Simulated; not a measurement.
# F10Ag2B2, a composed functional: a self-consistent calculation at fixed positions

Program: an electronic-structure code (development build), plane waves with its own PAW datasets. The cell is a known structure type with other elements put in, at an estimated volume, with no exact symmetry. It was generated, and needn't be a real material.

## Input

Lengths are in Å, energies in eV and positions fractional. Keys for the starting density, mixing and convergence are left out.

```yaml
crystal:
  lattice:
    - [6.41902714, -0.01650911, -0.01835226]
    - [-0.01650911, 6.57214873, 0.06928203]
    - [-0.01098867, 0.04148509, 4.031505]
  atoms:
    - { symbol: F, position: [0.355176, 0.593326, 0.277148] }
    - { symbol: F, position: [0.902593, 0.344873, 0.166454] }
    - { symbol: F, position: [0.180622, 0.905212, 0.194205] }
    - { symbol: F, position: [0.587259, 0.203496, 0.222821] }
    - { symbol: F, position: [0.685619, 0.400995, 0.8383] }
    - { symbol: F, position: [0.084068, 0.677468, 0.772433] }
    - { symbol: F, position: [0.823354, 0.081074, 0.781856] }
    - { symbol: F, position: [0.418609, 0.800978, 0.797411] }
    - { symbol: F, position: [0.256876, 0.247154, 0.719967] }
    - { symbol: F, position: [0.766938, 0.765052, 0.297037] }
    - { symbol: Ag, position: [0.253732, 0.252532, 0.21633] }
    - { symbol: Ag, position: [0.765777, 0.770357, 0.792925] }
    - { symbol: B, position: [0.260316, 0.745413, 0.984347] }
    - { symbol: B, position: [0.759047, 0.259569, 0.028088] }
kpoints:
  mp_grid: { grid: [3, 3, 5], shift: [0.5, 0.0, 0.5] }
magnetization:
  spin_polarized: false
scf:
  occupations: { method: fermi_dirac }
  lower_state_search: "off"
hamiltonian:
  pseudopotentials: { kind: paw }
  xc: { exchange: { slater: 0.21, rpw86: 0.79 }, correlation: pbesol }
basis:
  ecutwfc: 420
```

## Result

- Free energy: -23608.4962 eV per cell, -1686.3212 eV per atom (its zero depends on the PAW datasets)
- Energy extrapolated to zero smearing: -23608.4489 eV per cell
- Valence electrons: 114
- k-points at the start of the run: 23
- Spin: not polarised

Electrons near each atom are the smooth valence density's integral over a sphere (radii in Å: F 0.96, Ag 1.40, B 1.15). The spheres may overlap, only waves up to 11 Å⁻¹ are summed, and the values aren't ionic charges.

| Atom | Electrons |
|---|---|
| F 1 | 6.68 |
| F 2 | 6.98 |
| F 3 | 6.78 |
| F 4 | 6.84 |
| F 5 | 6.94 |
| F 6 | 6.77 |
| F 7 | 6.74 |
| F 8 | 6.88 |
| F 9 | 6.68 |
| F 10 | 6.67 |
| Ag 11 | 17.98 |
| Ag 12 | 18.10 |
| B 13 | 5.15 |
| B 14 | 7.22 |

Long-wave Fourier components of the smooth valence density, as its integral over the cell times exp(-iG·r), in electrons:

| h k l | d, Å | Re | Im |
|---|---|---|---|
| 0 1 0 | 6.571 | 0.14 | 0.50 |
| 1 0 0 | 6.419 | 0.42 | 1.38 |
| 1 -1 0 | 4.603 | 17.3 | -1.02 |
| 1 1 0 | 4.580 | -14.0 | 4.23 |
| 0 0 1 | 4.031 | 19.4 | -0.19 |
| 0 1 1 | 3.468 | -23.7 | 0.43 |
| 1 0 -1 | 3.422 | 24.0 | 0.47 |
| 1 0 1 | 3.405 | -20.6 | 7.41 |
| 0 1 -1 | 3.404 | 23.3 | -5.71 |
| 0 2 0 | 3.285 | -45.5 | 6.41 |
| 2 0 0 | 3.209 | -41.4 | 6.83 |
| 1 -1 -1 | 3.061 | -1.73 | -2.57 |
| 1 1 1 | 3.042 | 0.85 | -5.51 |
| 1 1 -1 | 3.010 | 6.17 | -3.47 |

This state isn't known to be the ground state.
